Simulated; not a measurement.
# Sr2F2Bi2S4, a composed functional: a self-consistent calculation at fixed positions

Program: an electronic-structure code (development build), plane waves with its own PAW datasets. The cell is disordered. It was generated, and needn't be a real material.

## Input

Lengths are in Å, energies in eV and positions fractional. Keys for the starting density, mixing and convergence are left out.

```yaml
crystal:
  lattice:
    - [6.166314, -0.500667, 0.71304]
    - [1.101443, 5.557792, 0.217186]
    - [0.57816, 0.464693, 7.12988]
  atoms:
    - { symbol: Sr, position: [0.213373, 0.901023, 0.232195] }
    - { symbol: Sr, position: [0.412166, 0.465373, 0.624442] }
    - { symbol: F, position: [0.768577, 0.696931, 0.697451] }
    - { symbol: F, position: [0.042585, 0.796947, 0.730356] }
    - { symbol: Bi, position: [0.666264, 0.967579, 0.414964] }
    - { symbol: Bi, position: [0.563701, 0.342298, 0.07052] }
    - { symbol: S, position: [0.782814, 0.774062, 0.995732] }
    - { symbol: S, position: [0.037469, 0.440356, 0.140714] }
    - { symbol: S, position: [0.997114, 0.177449, 0.884559] }
    - { symbol: S, position: [0.950631, 0.35013, 0.543495] }
kpoints:
  mp_grid: { grid: [3, 3, 3], shift: [0.5, 0.5, 0.0] }
magnetization:
  spin_polarized: false
scf:
  occupations: { method: fermi_dirac }
  lower_state_search: "off"
hamiltonian:
  pseudopotentials: { kind: paw }
  xc: { exchange: r2scan, correlation: pbe }
basis:
  ecutwfc: 500
```

## Result

- Free energy: -37169.6613 eV per cell, -3716.9661 eV per atom (its zero depends on the PAW datasets)
- Energy extrapolated to zero smearing: -37169.5995 eV per cell
- Valence electrons: 88
- k-points at the start of the run: 14
- Spin: not polarised

Electrons near each atom are the smooth valence density's integral over a sphere (radii in Å: Sr 1.40, F 0.96, Bi 1.40, S 1.32). The spheres may overlap, only waves up to 11 Å⁻¹ are summed, and the values aren't ionic charges.

| Atom | Electrons |
|---|---|
| Sr 1 | 7.97 |
| Sr 2 | 7.93 |
| F 3 | 6.68 |
| F 4 | 6.68 |
| Bi 5 | 12.77 |
| Bi 6 | 12.72 |
| S 7 | 4.98 |
| S 8 | 5.14 |
| S 9 | 5.06 |
| S 10 | 5.04 |

Long-wave Fourier components of the smooth valence density, as the integral over the cell of the density times exp(-iG·r), in electrons:

| h k l | d, Å | Re | Im |
|---|---|---|---|
| 0 0 1 | 7.006 | -0.20 | -0.57 |
| 1 0 0 | 6.086 | 0.06 | 14.1 |
| 0 1 0 | 5.604 | -0.55 | 2.45 |
| 1 0 1 | 5.060 | -1.19 | 7.24 |
| 0 1 1 | 4.600 | -14.9 | -17.4 |
| 1 1 0 | 4.340 | 1.14 | 11.5 |
| 1 0 -1 | 4.238 | 3.92 | -11.2 |
| 0 1 -1 | 4.182 | 0.82 | 1.39 |
| 1 1 1 | 4.077 | 7.20 | -3.33 |
| 1 -1 0 | 3.934 | 6.89 | -5.27 |
| 0 0 2 | 3.503 | 0.23 | -12.2 |
| 1 -1 1 | 3.500 | 5.25 | -0.59 |
| 1 1 -1 | 3.396 | 10.0 | -2.05 |
| 1 -1 -1 | 3.365 | 1.34 | -27.3 |

This state isn't known to be the ground state.
